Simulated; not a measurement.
# Cs2YBr6Na, PBE: a self-consistent calculation at fixed positions

Program: an electronic-structure code (development build), plane waves with its own PAW datasets. The cell is a known structure type with other elements put in, at an estimated volume. It was generated, and needn't be a real material.

## Input

Lengths are in Å, energies in eV and positions fractional. Keys for the starting density, mixing and convergence are left out.

```yaml
crystal:
  lattice:
    - [0.0, 5.567804, 5.567804]
    - [5.567804, 0.0, 5.567804]
    - [5.567804, 5.567804, 0.0]
  atoms:
    - { symbol: Cs, position: [0.25, 0.25, 0.25] }
    - { symbol: Cs, position: [0.75, 0.75, 0.75] }
    - { symbol: "Y", position: [0.0, 0.0, 0.0] }
    - { symbol: Br, position: [0.7561, 0.2439, 0.2439] }
    - { symbol: Br, position: [0.2439, 0.7561, 0.2439] }
    - { symbol: Br, position: [0.2439, 0.7561, 0.7561] }
    - { symbol: Br, position: [0.7561, 0.2439, 0.7561] }
    - { symbol: Br, position: [0.2439, 0.2439, 0.7561] }
    - { symbol: Br, position: [0.7561, 0.7561, 0.2439] }
    - { symbol: Na, position: [0.5, 0.5, 0.5] }
kpoints:
  mp_grid: { grid: [3, 3, 3], shift: [0.0, 0.0, 0.0] }
magnetization:
  spin_polarized: false
scf:
  occupations: { method: fermi_dirac }
  lower_state_search: "off"
hamiltonian:
  pseudopotentials: { kind: paw }
  xc: pbe
basis:
  ecutwfc: 420
```

## Result

- Free energy: -33394.0909 eV per cell, -3339.4091 eV per atom (its zero depends on the PAW datasets)
- Energy extrapolated to zero smearing: -33394.0909 eV per cell
- Valence electrons: 80
- k-points at the start of the run: 4
- Spin: not polarised

Electrons near each atom are the smooth valence density's integral over a sphere (radii in Å: Cs 1.40, Y 1.40, Br 1.40, Na 1.40). The spheres may overlap, only waves up to 11 Å⁻¹ are summed, and the values aren't ionic charges.

| Atom | Electrons |
|---|---|
| Cs 1 | 6.68 |
| Cs 2 | 6.68 |
| Y 3 | 8.91 |
| Br 4 | 6.14 |
| Br 5 | 6.14 |
| Br 6 | 6.14 |
| Br 7 | 6.14 |
| Br 8 | 6.14 |
| Br 9 | 6.14 |
| Na 10 | 8.30 |

Long-wave Fourier components of the smooth valence density, as its integral over the cell times exp(-iG·r), in electrons:

| h k l | d, Å | Re | Im |
|---|---|---|---|
| 0 0 1 | 6.429 | 2.10 | 0.00 |
| 0 1 0 | 6.429 | 2.10 | 0.00 |
| 1 0 0 | 6.429 | 2.10 | 0.00 |
| 1 1 1 | 6.429 | 2.10 | 0.00 |
| 0 1 1 | 5.568 | 14.8 | 0.00 |
| 1 0 1 | 5.568 | 14.8 | 0.00 |
| 1 1 0 | 5.568 | 14.8 | 0.00 |
| 0 1 -1 | 3.937 | 14.6 | 0.00 |
| 1 0 -1 | 3.937 | 14.6 | 0.00 |
| 1 1 2 | 3.937 | 14.6 | 0.00 |
| 1 2 1 | 3.937 | 14.6 | 0.00 |
| 1 -1 0 | 3.937 | 14.6 | 0.00 |
| 2 1 1 | 3.937 | 14.6 | 0.00 |
| 1 1 -1 | 3.357 | -1.34 | 0.00 |

This state isn't known to be the ground state.
